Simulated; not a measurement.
# Sb6CdSnIn, a composed functional: a self-consistent calculation at fixed positions

Program: an electronic-structure code (development build), plane waves with its own PAW datasets. The cell is a crystal's, with a point defect. It was generated, and needn't be a real material.

## Input

Lengths are in Å, energies in eV and positions fractional. Keys for the starting density, mixing and convergence are left out.

```yaml
crystal:
  lattice:
    - [6.884313, -0.036503, -0.168399]
    - [-3.473769, 5.706789, 0.157972]
    - [-0.130181, -3.715842, 6.533247]
  atoms:
    - { symbol: Sb, position: [0.399433, 0.220982, 0.266312] }
    - { symbol: Sb, position: [0.028296, 0.426669, 0.223881] }
    - { symbol: Sb, position: [0.770604, 0.819133, 0.217596] }
    - { symbol: Sb, position: [0.572276, 0.791663, 0.7182] }
    - { symbol: Sb, position: [0.991759, 0.53523, 0.743955] }
    - { symbol: Sb, position: [0.224284, 0.199553, 0.786133] }
    - { symbol: Cd, position: [0.495589, 0.997181, 0.489788] }
    - { symbol: Sn, position: [0.014211, 0.999546, 0.018542] }
    - { symbol: In, position: [0.699206, 0.307309, 0.938731] }
kpoints:
  mp_grid: { grid: [3, 4, 3], shift: [0.5, 0.5, 0.0] }
magnetization:
  spin_polarized: false
scf:
  occupations: { method: gaussian, width: 0.1669 }
  lower_state_search: "off"
hamiltonian:
  pseudopotentials: { kind: paw }
  xc: { exchange: { rpw86: 0.2, slater: 0.8 }, correlation: pbe }
basis:
  ecutwfc: 420
```

## Result

- Free energy: -57403.7911 eV per cell, -6378.1990 eV per atom (its zero depends on the PAW datasets)
- Energy extrapolated to zero smearing: -57403.7442 eV per cell
- Valence electrons: 137
- k-points at the start of the run: 18
- Spin: not polarised

Electrons near each atom are the smooth valence density's integral over a sphere (radii in Å: Sb 1.40, Cd 1.40, Sn 1.40, In 1.40). The spheres may overlap, only waves up to 11 Å⁻¹ are summed, and the values aren't ionic charges.

| Atom | Electrons |
|---|---|
| Sb 1 | 13.11 |
| Sb 2 | 13.12 |
| Sb 3 | 13.11 |
| Sb 4 | 13.02 |
| Sb 5 | 13.01 |
| Sb 6 | 12.99 |
| Cd 7 | 18.75 |
| Sn 8 | 12.86 |
| In 9 | 11.71 |

Long-wave Fourier components of the smooth valence density, as its integral over the cell times exp(-iG·r), in electrons:

| h k l | d, Å | Re | Im |
|---|---|---|---|
| 0 0 1 | 6.575 | 7.78 | 1.56 |
| 1 -1 0 | 5.748 | -4.37 | -1.11 |
| 1 0 0 | 5.575 | -2.26 | 5.32 |
| 0 1 -1 | 5.430 | -3.98 | -6.59 |
| 1 0 -1 | 5.100 | 26.1 | 9.37 |
| 0 1 0 | 4.979 | 16.1 | -12.7 |
| 1 -1 1 | 4.956 | 18.9 | -14.3 |
| 1 -1 -1 | 3.890 | 25.0 | 1.24 |
| 1 0 1 | 3.723 | 30.4 | 5.14 |
| 0 1 -2 | 3.682 | 11.2 | -2.89 |
| 2 -1 0 | 3.439 | -1.61 | -5.01 |
| 1 -2 1 | 3.334 | 4.58 | -1.50 |
| 1 0 -2 | 3.316 | -17.5 | 14.4 |
| 1 1 -1 | 3.306 | 9.17 | -3.14 |

This state isn't known to be the ground state.
